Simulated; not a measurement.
# Pr3Mg3Pt3, PBE: a self-consistent calculation at fixed positions

Program: an electronic-structure code (development build), plane waves with its own PAW datasets. The cell is strained, with displaced atoms. It was generated, and needn't be a real material.

## Input

Lengths are in Å, energies in eV and positions fractional. Keys for the starting density, mixing and convergence are left out.

```yaml
crystal:
  lattice:
    - [7.662405, -0.057227, 0.028712]
    - [-3.880762, 6.732195, -0.034896]
    - [0.015748, -0.013009, 4.158846]
  atoms:
    - { symbol: Pr, position: [0.61138, 0.036579, 0.002819] }
    - { symbol: Pr, position: [0.391596, 0.411802, 0.020303] }
    - { symbol: Pr, position: [0.005985, 0.588472, 0.032709] }
    - { symbol: Mg, position: [0.233306, 0.991146, 0.436982] }
    - { symbol: Mg, position: [0.750745, 0.766945, 0.496553] }
    - { symbol: Mg, position: [0.003752, 0.259693, 0.523261] }
    - { symbol: Pt, position: [0.022668, 0.019071, 0.047357] }
    - { symbol: Pt, position: [0.680238, 0.342246, 0.479165] }
    - { symbol: Pt, position: [0.346853, 0.653408, 0.447658] }
kpoints:
  mp_grid: { grid: [3, 3, 4], shift: [0.0, 0.0, 0.5] }
magnetization:
  spin_polarized: false
scf:
  occupations: { method: fermi_dirac }
  lower_state_search: "off"
hamiltonian:
  pseudopotentials: { kind: paw }
  xc: pbe
basis:
  ecutwfc: 420
```

## Result

- Free energy: -64149.4995 eV per cell, -7127.7222 eV per atom (its zero depends on the PAW datasets)
- Energy extrapolated to zero smearing: -64148.7971 eV per cell
- Valence electrons: 123
- k-points at the start of the run: 18
- Spin: not polarised

Electrons near each atom are the smooth valence density's integral over a sphere (radii in Å: Pr 1.40, Mg 1.40, Pt 1.40). The spheres may overlap, only waves up to 11 Å⁻¹ are summed, and the values aren't ionic charges.

| Atom | Electrons |
|---|---|
| Pr 1 | 10.40 |
| Pr 2 | 10.47 |
| Pr 3 | 10.43 |
| Mg 4 | 9.15 |
| Mg 5 | 8.99 |
| Mg 6 | 9.08 |
| Pt 7 | 17.02 |
| Pt 8 | 16.95 |
| Pt 9 | 16.99 |

Long-wave Fourier components of the smooth valence density, as its integral over the cell times exp(-iG·r), in electrons:

| h k l | d, Å | Re | Im |
|---|---|---|---|
| 0 1 0 | 6.703 | -0.27 | -4.17 |
| 1 -1 0 | 6.695 | 3.05 | 2.89 |
| 1 0 0 | 6.610 | 4.26 | -1.35 |
| 0 0 1 | 4.159 | -13.2 | -15.4 |
| 1 -2 0 | 3.885 | 22.4 | -6.58 |
| 1 1 0 | 3.835 | 23.4 | -2.81 |
| 2 -1 0 | 3.831 | 21.2 | -8.28 |
| 1 -1 1 | 3.548 | 7.47 | -2.79 |
| 0 1 -1 | 3.543 | 9.99 | -1.14 |
| 1 0 1 | 3.525 | 6.02 | -4.25 |
| 0 1 1 | 3.524 | 16.3 | -4.48 |
| 1 -1 -1 | 3.518 | 11.9 | -0.16 |
| 1 0 -1 | 3.514 | 17.2 | -3.34 |
| 0 2 0 | 3.352 | 6.96 | -2.67 |

This state isn't known to be the ground state.
